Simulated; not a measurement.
# Li4C2O6, PBE: a self-consistent calculation at fixed positions

Program: an electronic-structure code (development build), plane waves with its own PAW datasets. The cell is strained, with displaced atoms. It was generated, and needn't be a real material.

## Input

Lengths are in Å, energies in eV and positions fractional. Keys for the starting density, mixing and convergence are left out.

```yaml
crystal:
  lattice:
    - [4.145604, 2.484828, 0.140815]
    - [4.193101, -2.56465, 0.032504]
    - [2.474062, -0.147249, -5.349632]
  atoms:
    - { symbol: Li, position: [0.649521, 0.752043, 0.167579] }
    - { symbol: Li, position: [0.256184, 0.357394, 0.335613] }
    - { symbol: Li, position: [0.362033, 0.246182, 0.831955] }
    - { symbol: Li, position: [0.761237, 0.646179, 0.672322] }
    - { symbol: C, position: [0.068752, 0.925713, 0.750531] }
    - { symbol: C, position: [0.934752, 0.055624, 0.251981] }
    - { symbol: O, position: [0.30937, 0.690699, 0.746229] }
    - { symbol: O, position: [0.688851, 0.316447, 0.268623] }
    - { symbol: O, position: [0.085366, 0.189923, 0.693012] }
    - { symbol: O, position: [0.800217, 0.915656, 0.812028] }
    - { symbol: O, position: [0.923923, 0.801458, 0.304232] }
    - { symbol: O, position: [0.211783, 0.073769, 0.210196] }
kpoints:
  mp_grid: { grid: [4, 4, 4], shift: [0.0, 0.0, 0.0] }
magnetization:
  spin_polarized: false
scf:
  occupations: { method: fermi_dirac }
  lower_state_search: "off"
hamiltonian:
  pseudopotentials: { kind: paw }
  xc: pbe
basis:
  ecutwfc: 420
```

## Result

- Free energy: -4732.3648 eV per cell, -394.3637 eV per atom (its zero depends on the PAW datasets)
- Energy extrapolated to zero smearing: -4732.3648 eV per cell
- Valence electrons: 56
- k-points at the start of the run: 36
- Spin: not polarised

Electrons near each atom are the smooth valence density's integral over a sphere (radii in Å: Li 1.40, C 1.06, O 0.95). The spheres may overlap, only waves up to 11 Å⁻¹ are summed, and the values aren't ionic charges.

| Atom | Electrons |
|---|---|
| Li 1 | 3.72 |
| Li 2 | 3.60 |
| Li 3 | 3.47 |
| Li 4 | 3.44 |
| C 5 | 6.65 |
| C 6 | 6.23 |
| O 7 | 6.12 |
| O 8 | 5.97 |
| O 9 | 6.07 |
| O 10 | 6.08 |
| O 11 | 6.15 |
| O 12 | 5.96 |

Long-wave Fourier components of the smooth valence density, as its integral over the cell times exp(-iG·r), in electrons:

| h k l | d, Å | Re | Im |
|---|---|---|---|
| 0 0 1 | 5.396 | -1.11 | -0.19 |
| 1 0 0 | 4.212 | 10.4 | -0.38 |
| 0 1 0 | 4.208 | 11.1 | 0.75 |
| 1 1 1 | 3.953 | -1.04 | 0.67 |
| 0 1 1 | 3.832 | -3.03 | 1.00 |
| 1 1 0 | 3.821 | 4.56 | 0.34 |
| 1 0 1 | 3.662 | 2.77 | 0.70 |
| 1 0 -1 | 3.059 | -8.11 | 0.16 |
| 0 1 -1 | 2.968 | 8.03 | 0.87 |
| 1 1 2 | 2.793 | -20.9 | 1.30 |
| 0 0 2 | 2.698 | -28.7 | 1.76 |
| 1 1 -1 | 2.656 | -0.67 | 0.53 |
| 0 1 2 | 2.596 | -7.60 | -0.28 |
| 1 -1 0 | 2.522 | 13.3 | -1.26 |

This state isn't known to be the ground state.
